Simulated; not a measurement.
# KLaSb2, r2SCAN: a self-consistent calculation at fixed positions

Program: an electronic-structure code (development build), plane waves with its own PAW datasets. The cell is a known structure type with other elements put in, at an estimated volume. It was generated, and needn't be a real material.

## Input

Lengths are in Å, energies in eV and positions fractional. Keys for the starting density, mixing and convergence are left out.

```yaml
crystal:
  lattice:
    - [4.218764, 0.0, 0.0]
    - [-2.109382, 3.653564, 0.0]
    - [-2.109382, 1.217855, 7.111092]
  atoms:
    - { symbol: K, position: [0.0, 0.0, 0.0] }
    - { symbol: La, position: [0.5, 0.5, 0.5] }
    - { symbol: Sb, position: [0.24, 0.76, 0.72] }
    - { symbol: Sb, position: [0.76, 0.24, 0.28] }
kpoints:
  mp_grid: { grid: [5, 5, 3], shift: [0.0, 0.0, 0.5] }
magnetization:
  spin_polarized: false
scf:
  occupations: { method: gaussian, width: 0.0136 }
  lower_state_search: "off"
hamiltonian:
  pseudopotentials: { kind: paw }
  xc: r2scan
basis:
  ecutwfc: 500
```

## Result

- Free energy: -20805.6526 eV per cell, -5201.4132 eV per atom (its zero depends on the PAW datasets)
- Energy extrapolated to zero smearing: -20805.6521 eV per cell
- Valence electrons: 50
- k-points at the start of the run: 24
- Spin: not polarised

Electrons near each atom are the smooth valence density's integral over a sphere (radii in Å: K 1.40, La 1.40, Sb 1.40). The spheres may overlap, only waves up to 11 Å⁻¹ are summed, and the values aren't ionic charges.

| Atom | Electrons |
|---|---|
| K 1 | 8.00 |
| La 2 | 8.54 |
| Sb 3 | 13.36 |
| Sb 4 | 13.36 |

Long-wave Fourier components of the smooth valence density, as its integral over the cell times exp(-iG·r), in electrons:

| h k l | d, Å | Re | Im |
|---|---|---|---|
| 0 0 1 | 7.111 | -6.14 | 0.00 |
| 0 1 0 | 3.601 | 1.87 | 0.00 |
| 1 0 0 | 3.601 | 1.87 | 0.00 |
| 1 -1 -1 | 3.601 | 1.88 | 0.00 |
| 0 0 2 | 3.555 | -7.90 | 0.00 |
| 0 1 1 | 3.456 | -9.07 | 0.00 |
| 1 0 -1 | 3.456 | -9.07 | 0.00 |
| 1 -1 0 | 3.456 | -9.06 | 0.00 |
| 0 1 -1 | 3.014 | 26.4 | 0.00 |
| 1 0 1 | 3.014 | 26.4 | 0.00 |
| 1 -1 -2 | 3.014 | 26.4 | 0.00 |
| 0 1 2 | 2.775 | 6.39 | 0.00 |
| 1 0 -2 | 2.775 | 6.39 | 0.00 |
| 1 -1 1 | 2.775 | 6.39 | 0.00 |

This state isn't known to be the ground state.
